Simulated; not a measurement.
# Si2Pr2Co2, PBE: a self-consistent calculation at fixed positions

Program: an electronic-structure code (development build), plane waves with its own PAW datasets. The cell is a known structure type with other elements put in, at an estimated volume. It was generated, and needn't be a real material.

## Input

Lengths are in Å, energies in eV and positions fractional. Keys for the starting density, mixing and convergence are left out.

```yaml
crystal:
  lattice:
    - [4.168593, 0.0, 0.0]
    - [0.0, 4.168593, 0.0]
    - [0.0, 0.0, 6.83186]
  atoms:
    - { symbol: Si, position: [0.0, 0.5, 0.81] }
    - { symbol: Si, position: [0.5, 0.0, 0.19] }
    - { symbol: Pr, position: [0.0, 0.5, 0.31] }
    - { symbol: Pr, position: [0.5, 0.0, 0.69] }
    - { symbol: Co, position: [0.0, 0.0, 0.0] }
    - { symbol: Co, position: [0.5, 0.5, 0.0] }
kpoints:
  mp_grid: { grid: [4, 4, 3], shift: [0.0, 0.0, 0.5] }
magnetization:
  spin_polarized: false
scf:
  occupations: { method: gaussian, width: 0.2675 }
  lower_state_search: "off"
hamiltonian:
  pseudopotentials: { kind: paw }
  xc: pbe
basis:
  ecutwfc: 420
```

## Result

- Free energy: -25395.9000 eV per cell, -4232.6500 eV per atom (its zero depends on the PAW datasets)
- Energy extrapolated to zero smearing: -25395.4109 eV per cell
- Valence electrons: 68
- k-points at the start of the run: 12
- Spin: not polarised

Electrons near each atom are the smooth valence density's integral over a sphere (radii in Å: Si 1.40, Pr 1.40, Co 1.39). The spheres may overlap, only waves up to 11 Å⁻¹ are summed, and the values aren't ionic charges.

| Atom | Electrons |
|---|---|
| Si 1 | 3.49 |
| Si 2 | 3.49 |
| Pr 3 | 10.45 |
| Pr 4 | 10.45 |
| Co 5 | 16.78 |
| Co 6 | 16.78 |

Long-wave Fourier components of the smooth valence density, as its integral over the cell times exp(-iG·r), in electrons:

| h k l | d, Å | Re | Im |
|---|---|---|---|
| 0 0 1 | 6.832 | 26.4 | 0.00 |
| 0 1 1 | 3.558 | 0.00 | 9.83 |
| 0 1 -1 | 3.558 | 0.00 | -9.83 |
| 1 0 1 | 3.558 | 0.00 | -9.83 |
| 1 0 -1 | 3.558 | 0.00 | 9.83 |
| 0 0 2 | 3.416 | 14.7 | 0.00 |
| 1 1 0 | 2.948 | 12.2 | 0.00 |
| 1 -1 0 | 2.948 | 12.2 | 0.00 |
| 1 1 1 | 2.707 | 26.8 | 0.00 |
| 1 1 -1 | 2.707 | 26.8 | 0.00 |
| 1 -1 1 | 2.707 | 26.8 | 0.00 |
| 1 -1 -1 | 2.707 | 26.8 | 0.00 |
| 0 1 2 | 2.642 | 0.00 | -7.07 |
| 0 1 -2 | 2.642 | 0.00 | 7.07 |

This state isn't known to be the ground state.
